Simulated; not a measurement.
# BI4, r2SCAN: a self-consistent calculation at fixed positions

Program: an electronic-structure code (development build), plane waves with its own PAW datasets. The cell is a known structure type with other elements put in, at an estimated volume. It was generated, and needn't be a real material.

## Input

Lengths are in Å, energies in eV and positions fractional. Keys for the starting density, mixing and convergence are left out.

```yaml
crystal:
  lattice:
    - [5.881622, 0.0, 0.0]
    - [0.0, 5.881622, 0.0]
    - [0.0, 0.0, 5.881622]
  atoms:
    - { symbol: B, position: [0.0, 0.0, 0.0] }
    - { symbol: I, position: [0.25, 0.25, 0.25] }
    - { symbol: I, position: [0.75, 0.75, 0.25] }
    - { symbol: I, position: [0.25, 0.75, 0.75] }
    - { symbol: I, position: [0.75, 0.25, 0.75] }
kpoints:
  mp_grid: { grid: [3, 3, 3], shift: [0.0, 0.0, 0.0] }
magnetization:
  spin_polarized: false
scf:
  occupations: { method: tetrahedron }
  lower_state_search: "off"
hamiltonian:
  pseudopotentials: { kind: paw }
  xc: r2scan
basis:
  ecutwfc: 500
```

## Result

- Free energy: -30266.7090 eV per cell, -6053.3418 eV per atom (its zero depends on the PAW datasets)
- Valence electrons: 71
- k-points at the start of the run: 4
- Spin: not polarised

Electrons near each atom are the smooth valence density's integral over a sphere (radii in Å: B 1.15, I 1.40). The spheres may overlap, only waves up to 11 Å⁻¹ are summed, and the values aren't ionic charges.

| Atom | Electrons |
|---|---|
| B 1 | 2.09 |
| I 2 | 14.95 |
| I 3 | 14.95 |
| I 4 | 14.95 |
| I 5 | 14.95 |

Long-wave Fourier components of the smooth valence density, as its integral over the cell times exp(-iG·r), in electrons:

| h k l | d, Å | Re | Im |
|---|---|---|---|
| 0 0 1 | 5.882 | 2.34 | 0.00 |
| 0 1 0 | 5.882 | 2.34 | 0.00 |
| 1 0 0 | 5.882 | 2.34 | 0.00 |
| 0 1 1 | 4.159 | 1.55 | 0.00 |
| 0 1 -1 | 4.159 | 1.55 | 0.00 |
| 1 0 1 | 4.159 | 1.55 | 0.00 |
| 1 0 -1 | 4.159 | 1.55 | 0.00 |
| 1 1 0 | 4.159 | 1.55 | 0.00 |
| 1 -1 0 | 4.159 | 1.55 | 0.00 |
| 1 1 1 | 3.396 | 1.46 | 44.4 |
| 1 1 -1 | 3.396 | 1.46 | -44.4 |
| 1 -1 1 | 3.396 | 1.46 | -44.4 |
| 1 -1 -1 | 3.396 | 1.46 | 44.4 |
| 0 0 2 | 2.941 | -38.4 | 0.00 |

This state isn't known to be the ground state.
